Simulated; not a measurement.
# Ir6Hf2B7, PBE: a self-consistent calculation at fixed positions

Program: an electronic-structure code (development build), plane waves with its own PAW datasets. The cell is a crystal's, with a point defect. It was generated, and needn't be a real material.

## Input

Lengths are in Å, energies in eV and positions fractional. Keys for the starting density, mixing and convergence are left out.

```yaml
crystal:
  lattice:
    - [7.521016, 0.08813, -0.140645]
    - [-3.684185, 6.560952, 0.368459]
    - [-0.064975, 0.159039, 3.512676]
  atoms:
    - { symbol: Ir, position: [0.062788, 0.307797, 0.263678] }
    - { symbol: Ir, position: [0.75028, 0.049114, 0.762719] }
    - { symbol: Ir, position: [0.665359, 0.750953, 0.248097] }
    - { symbol: Ir, position: [0.920237, 0.677881, 0.751435] }
    - { symbol: Ir, position: [0.251433, 0.93335, 0.239249] }
    - { symbol: Ir, position: [0.32246, 0.257231, 0.769656] }
    - { symbol: Hf, position: [0.335422, 0.681743, 0.737703] }
    - { symbol: Hf, position: [0.674447, 0.329504, 0.24461] }
    - { symbol: B, position: [0.002973, 0.024012, 0.987388] }
    - { symbol: B, position: [0.99397, 0.985921, 0.488858] }
    - { symbol: B, position: [0.373917, 0.437365, 0.229527] }
    - { symbol: B, position: [0.953829, 0.391201, 0.772563] }
    - { symbol: B, position: [0.554272, 0.950402, 0.243155] }
    - { symbol: B, position: [0.593204, 0.55761, 0.78497] }
    - { symbol: B, position: [0.422084, 0.04138, 0.761909] }
kpoints:
  mp_grid: { grid: [3, 3, 5], shift: [0.5, 0.5, 0.5] }
magnetization:
  spin_polarized: false
scf:
  occupations: { method: fermi_dirac }
  lower_state_search: "off"
hamiltonian:
  pseudopotentials: { kind: paw }
  xc: pbe
basis:
  ecutwfc: 420
```

## Result

- Free energy: -104151.3087 eV per cell, -6943.4206 eV per atom (its zero depends on the PAW datasets)
- Energy extrapolated to zero smearing: -104151.2289 eV per cell
- Valence electrons: 175
- k-points at the start of the run: 23
- Spin: not polarised

Electrons near each atom are the smooth valence density's integral over a sphere (radii in Å: Ir 1.40, Hf 1.40, B 1.15). The spheres may overlap, only waves up to 11 Å⁻¹ are summed, and the values aren't ionic charges.

| Atom | Electrons |
|---|---|
| Ir 1 | 16.46 |
| Ir 2 | 16.52 |
| Ir 3 | 16.54 |
| Ir 4 | 16.10 |
| Ir 5 | 16.42 |
| Ir 6 | 16.54 |
| Hf 7 | 24.12 |
| Hf 8 | 24.01 |
| B 9 | 3.30 |
| B 10 | 3.22 |
| B 11 | 3.25 |
| B 12 | 3.06 |
| B 13 | 3.33 |
| B 14 | 3.18 |
| B 15 | 3.28 |

Long-wave Fourier components of the smooth valence density, as its integral over the cell times exp(-iG·r), in electrons:

| h k l | d, Å | Re | Im |
|---|---|---|---|
| 1 0 0 | 6.601 | -11.0 | 1.62 |
| 0 1 0 | 6.583 | -2.37 | 0.14 |
| 1 -1 0 | 6.455 | -5.93 | 3.61 |
| 1 1 0 | 3.833 | 9.59 | -6.05 |
| 2 -1 0 | 3.758 | 10.1 | -0.74 |
| 1 -2 0 | 3.748 | 10.2 | 3.56 |
| 0 0 1 | 3.500 | 2.56 | 1.49 |
| 2 0 0 | 3.300 | -32.4 | 3.43 |
| 0 2 0 | 3.292 | -34.0 | 4.63 |
| 2 -2 0 | 3.228 | -30.7 | 2.69 |
| 0 1 1 | 3.214 | -20.9 | -3.53 |
| 1 -1 -1 | 3.183 | 17.8 | -3.27 |
| 1 0 1 | 3.107 | 17.2 | 1.88 |
| 1 0 -1 | 3.078 | -19.7 | 0.51 |

This state isn't known to be the ground state.
